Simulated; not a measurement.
# Ni2Ce2Ge2, r2SCAN: a self-consistent calculation at fixed positions

Program: an electronic-structure code (development build), plane waves with its own PAW datasets. The cell is a known structure type with other elements put in, at an estimated volume. It was generated, and needn't be a real material.

## Input

Lengths are in Å, energies in eV and positions fractional. Keys for the starting density, mixing and convergence are left out.

```yaml
crystal:
  lattice:
    - [4.01738799, 0.0, 0.0]
    - [0.0, 4.01738799, 0.0]
    - [0.0, 0.0, 7.68153482]
  atoms:
    - { symbol: Ni, position: [0.75, 0.25, 0.0], spin: 2.0 }
    - { symbol: Ni, position: [0.25, 0.75, 0.0], spin: 2.0 }
    - { symbol: Ce, position: [0.25, 0.25, 0.65], spin: 1.0 }
    - { symbol: Ce, position: [0.75, 0.75, 0.35], spin: 1.0 }
    - { symbol: Ge, position: [0.25, 0.25, 0.222] }
    - { symbol: Ge, position: [0.75, 0.75, 0.778] }
kpoints:
  mp_grid: { grid: [5, 5, 3], shift: [0.5, 0.5, 0.0] }
magnetization:
  spin_polarized: true
scf:
  occupations: { method: fermi_dirac }
hamiltonian:
  pseudopotentials: { kind: paw }
  xc: r2scan
basis:
  ecutwfc: 500
```

## Result

- Free energy: -33478.7000 eV per cell, -5579.7833 eV per atom (its zero depends on the PAW datasets)
- Energy extrapolated to zero smearing: -33478.5949 eV per cell
- Valence electrons: 88
- k-points at the start of the run: 12
- Spin: collinear
- Total spin moment of the cell: about 4.0 μB

Electrons near each atom are the smooth valence density's integral over a sphere (radii in Å: Ni 1.38, Ce 1.40, Ge 1.40). The spheres may overlap, only waves up to 11 Å⁻¹ are summed, and the values aren't ionic charges. The spin moments are the program's own, from other spheres that don't overlap.

| Atom | Electrons | Spin moment, μB |
|---|---|---|
| Ni 1 | 17.37 | 0.62 |
| Ni 2 | 17.37 | 0.62 |
| Ce 3 | 9.34 | 1.00 |
| Ce 4 | 9.34 | 1.00 |
| Ge 5 | 13.10 | 0.03 |
| Ge 6 | 13.10 | 0.03 |

Long-wave Fourier components of the smooth valence density, as its integral over the cell times exp(-iG·r), in electrons:

| h k l | d, Å | Re | Im |
|---|---|---|---|
| 0 0 1 | 7.681 | 27.0 | 0.00 |
| 0 0 2 | 3.841 | 5.31 | 0.00 |
| 0 1 1 | 3.560 | -11.5 | 0.00 |
| 0 1 -1 | 3.560 | 11.5 | 0.00 |
| 1 0 1 | 3.560 | -11.5 | 0.00 |
| 1 0 -1 | 3.560 | 11.5 | 0.00 |
| 1 1 0 | 2.841 | -0.41 | 0.00 |
| 1 -1 0 | 2.841 | 0.41 | 0.00 |
| 0 1 2 | 2.776 | -13.8 | 0.00 |
| 0 1 -2 | 2.776 | 13.8 | 0.00 |
| 1 0 2 | 2.776 | -13.8 | 0.00 |
| 1 0 -2 | 2.776 | 13.8 | 0.00 |
| 1 1 1 | 2.664 | 26.7 | 0.00 |
| 1 1 -1 | 2.664 | 26.7 | 0.00 |

This state isn't known to be the ground state. An open f shell has many self-consistent states, and a run often ends in a higher one.
